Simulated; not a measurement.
# U2O4, PBE +U: a self-consistent calculation at fixed positions

Program: an electronic-structure code (development build), plane waves with its own PAW datasets. The cell is a known structure type with other elements put in, at an estimated volume. It was generated, and needn't be a real material.

## Input

Lengths are in Å, energies in eV and positions fractional. Keys for the starting density, mixing and convergence are left out.

```yaml
crystal:
  lattice:
    - [2.77732256, 2.77732256, 0.0]
    - [-2.77732256, 2.77732256, 0.0]
    - [0.0, 0.0, 5.55464513]
  symmetry: { detect: false, time_reversal: true }
  atoms:
    - { symbol: U, position: [0.0, 0.0, 0.0], spin: 2.0 }
    - { symbol: U, position: [0.5, 0.5, 0.5], spin: 2.0 }
    - { symbol: O, position: [0.5, 0.0, 0.25] }
    - { symbol: O, position: [0.0, 0.5, 0.75] }
    - { symbol: O, position: [0.5, 0.0, 0.75] }
    - { symbol: O, position: [0.0, 0.5, 0.25] }
kpoints:
  mp_grid: { grid: [5, 5, 3], shift: [0.5, 0.5, 0.5] }
magnetization:
  spin_polarized: true
scf:
  occupations: { method: fermi_dirac, width: 0.0177 }
hamiltonian:
  pseudopotentials: { kind: paw }
  xc: pbe
  hubbard:
    projectors: all-electron-ortho-atomic
    sites: [{ species: U, l: f, u_eff: 5.93 }]
basis:
  ecutwfc: 420
```

## Result

- Free energy: -30456.0111 eV per cell, -5076.0019 eV per atom (its zero depends on the PAW datasets)
- Energy extrapolated to zero smearing: -30456.0111 eV per cell
- Valence electrons: 52
- k-points at the start of the run: 38
- Spin: collinear
- Total spin moment of the cell: about 4.0 μB

Electrons near each atom are the smooth valence density's integral over a sphere (radii in Å: U 1.40, O 0.95). The spheres may overlap, only waves up to 11 Å⁻¹ are summed, and the values aren't ionic charges. The spin moments are the program's own, from other spheres that don't overlap.

| Atom | Electrons | Spin moment, μB |
|---|---|---|
| U 1 | 10.76 | 1.76 |
| U 2 | 10.76 | 1.76 |
| O 3 | 5.74 | -0.01 |
| O 4 | 5.74 | -0.01 |
| O 5 | 5.74 | -0.01 |
| O 6 | 5.74 | -0.01 |

Long-wave Fourier components of the smooth valence density, as the integral over the cell of the density times exp(-iG·r), in electrons:

| h k l | d, Å | Re | Im |
|---|---|---|---|
| 0 1 1 | 3.207 | 12.1 | 0.00 |
| 0 1 -1 | 3.207 | 12.2 | 0.00 |
| 1 0 1 | 3.207 | 12.1 | 0.00 |
| 1 0 -1 | 3.207 | 12.1 | 0.00 |
| 0 0 2 | 2.777 | -7.82 | 0.00 |
| 1 1 0 | 2.777 | -7.83 | 0.00 |
| 1 -1 0 | 2.777 | -7.83 | 0.00 |
| 1 1 -1 | 2.484 | -0.04 | 0.00 |
| 1 -1 1 | 2.484 | 0.04 | 0.00 |
| 1 0 2 | 2.268 | 0.04 | 0.00 |
| 1 0 -2 | 2.268 | -0.04 | 0.00 |
| 1 1 2 | 1.964 | 15.7 | 0.00 |
| 1 1 -2 | 1.964 | 15.8 | 0.00 |
| 1 -1 2 | 1.964 | 15.8 | 0.00 |

This state isn't known to be the ground state. An open f shell has many self-consistent states, and a run often ends in a higher one.
